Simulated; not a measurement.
# GdB2Au2, r2SCAN: a self-consistent calculation at fixed positions

Program: an electronic-structure code (development build), plane waves with its own PAW datasets. The cell is a known structure type with other elements put in, then strained and with its atoms displaced. It was generated, and needn't be a real material.

## Input

Lengths are in Å, energies in eV and positions fractional. Keys for the starting density, mixing and convergence are left out.

```yaml
crystal:
  lattice:
    - [-0.07979, 3.986399, -0.023011]
    - [4.059185, -0.07979, -0.078547]
    - [2.083782, 1.980867, -4.822522]
  atoms:
    - { symbol: Gd, position: [0.020861, 0.03198, 0.988063] }
    - { symbol: B, position: [0.386353, 0.408986, 0.225746] }
    - { symbol: B, position: [0.607141, 0.582264, 0.789173] }
    - { symbol: Au, position: [0.725592, 0.263289, 0.463774] }
    - { symbol: Au, position: [0.258224, 0.749376, 0.50577] }
kpoints:
  mp_grid: { grid: [5, 5, 4], shift: [0.0, 0.0, 0.5] }
magnetization:
  spin_polarized: false
scf:
  occupations: { method: fermi_dirac }
  lower_state_search: standard
hamiltonian:
  pseudopotentials: { kind: paw }
  xc: r2scan
basis:
  ecutwfc: 500
```

## Result

- Free energy: -35978.0529 eV per cell, -7195.6106 eV per atom (its zero depends on the PAW datasets)
- Energy extrapolated to zero smearing: -35977.9703 eV per cell
- Valence electrons: 62
- k-points at the start of the run: 50
- Spin: not polarised

Electrons near each atom are the smooth valence density's integral over a sphere (radii in Å: Gd 1.40, B 1.15, Au 1.40). The spheres may overlap, only waves up to 11 Å⁻¹ are summed, and the values aren't ionic charges.

| Atom | Electrons |
|---|---|
| Gd 1 | 15.85 |
| B 2 | 2.63 |
| B 3 | 2.49 |
| Au 4 | 18.14 |
| Au 5 | 18.11 |

Long-wave Fourier components of the smooth valence density, as its integral over the cell times exp(-iG·r), in electrons:

| h k l | d, Å | Re | Im |
|---|---|---|---|
| 0 0 1 | 4.769 | -15.6 | -1.92 |
| 0 1 1 | 3.785 | 7.46 | -1.69 |
| 1 0 1 | 3.693 | 15.8 | 0.30 |
| 0 1 0 | 3.679 | 7.76 | -2.49 |
| 1 0 0 | 3.659 | 6.62 | -1.81 |
| 1 -1 0 | 2.900 | -9.73 | -1.36 |
| 1 1 1 | 2.786 | -9.58 | -4.80 |
| 0 1 2 | 2.551 | 14.4 | 0.14 |
| 1 0 2 | 2.501 | 2.80 | -1.57 |
| 1 -1 -1 | 2.499 | 28.3 | -0.13 |
| 1 0 -1 | 2.470 | 8.68 | -1.71 |
| 1 -1 1 | 2.457 | 27.1 | 4.61 |
| 0 1 -1 | 2.455 | 12.1 | -2.77 |
| 1 1 2 | 2.444 | 26.1 | 2.06 |

This state isn't known to be the ground state.
